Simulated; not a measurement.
# I6Rb2Pt, a composed functional: a self-consistent calculation at fixed positions

Program: an electronic-structure code (development build), plane waves with its own PAW datasets. The cell is a known structure type with other elements put in, at an estimated volume. It was generated, and needn't be a real material.

## Input

Lengths are in Å, energies in eV and positions fractional. Keys for the starting density, mixing and convergence are left out.

```yaml
crystal:
  lattice:
    - [0.0, 5.665065, 5.665065]
    - [5.665065, 0.0, 5.665065]
    - [5.665065, 5.665065, 0.0]
  atoms:
    - { symbol: I, position: [0.7647, 0.2353, 0.2353] }
    - { symbol: I, position: [0.2353, 0.7647, 0.2353] }
    - { symbol: I, position: [0.2353, 0.7647, 0.7647] }
    - { symbol: I, position: [0.7647, 0.2353, 0.7647] }
    - { symbol: I, position: [0.2353, 0.2353, 0.7647] }
    - { symbol: I, position: [0.7647, 0.7647, 0.2353] }
    - { symbol: Rb, position: [0.25, 0.25, 0.25] }
    - { symbol: Rb, position: [0.75, 0.75, 0.75] }
    - { symbol: Pt, position: [0.0, 0.0, 0.0] }
kpoints:
  mp_grid: { grid: [2, 2, 2], shift: [0, 0, 0] }
magnetization:
  spin_polarized: false
scf:
  occupations: { method: gaussian, width: 0.1945 }
hamiltonian:
  pseudopotentials: { kind: paw }
  xc: { exchange: pbe, correlation: pbe, exx: { coeff: 0.194 } }
basis:
  ecutwfc: 420
```

## Result

The hybrid ran on the mesh above. Its free energy and density were then corrected to a 3×3×3 mesh, by adding the change that a PBE run showed between the two meshes.

- Free energy: -64163.3185 eV per cell, -7129.2576 eV per atom (its zero depends on the PAW datasets)
- Valence electrons: 138
- k-points at the start of the run: 3
- Spin: not polarised

Electrons near each atom are the smooth valence density's integral over a sphere (radii in Å: I 1.40, Rb 1.40, Pt 1.40). The spheres may overlap, only waves up to 11 Å⁻¹ are summed, and the values aren't ionic charges.

| Atom | Electrons |
|---|---|
| I 1 | 15.12 |
| I 2 | 15.12 |
| I 3 | 15.12 |
| I 4 | 15.12 |
| I 5 | 15.12 |
| I 6 | 15.12 |
| Rb 7 | 7.44 |
| Rb 8 | 7.44 |
| Pt 9 | 16.99 |

Long-wave Fourier components of the smooth valence density, as its integral over the cell times exp(-iG·r), in electrons:

| h k l | d, Å | Re | Im |
|---|---|---|---|
| 0 0 1 | 6.542 | 24.3 | 0.00 |
| 0 1 0 | 6.542 | 24.3 | 0.00 |
| 1 0 0 | 6.542 | 24.3 | 0.00 |
| 1 1 1 | 6.542 | 24.3 | 0.00 |
| 0 1 1 | 5.665 | 30.8 | 0.00 |
| 1 0 1 | 5.665 | 30.8 | 0.00 |
| 1 1 0 | 5.665 | 30.8 | 0.00 |
| 0 1 -1 | 4.006 | 0.11 | 0.00 |
| 1 0 -1 | 4.006 | 0.11 | 0.00 |
| 1 1 2 | 4.006 | 0.11 | 0.00 |
| 1 2 1 | 4.006 | 0.11 | 0.00 |
| 1 -1 0 | 4.006 | 0.11 | 0.00 |
| 2 1 1 | 4.006 | 0.11 | 0.00 |
| 0 1 2 | 3.416 | 10.0 | 0.00 |

This state isn't known to be the ground state.
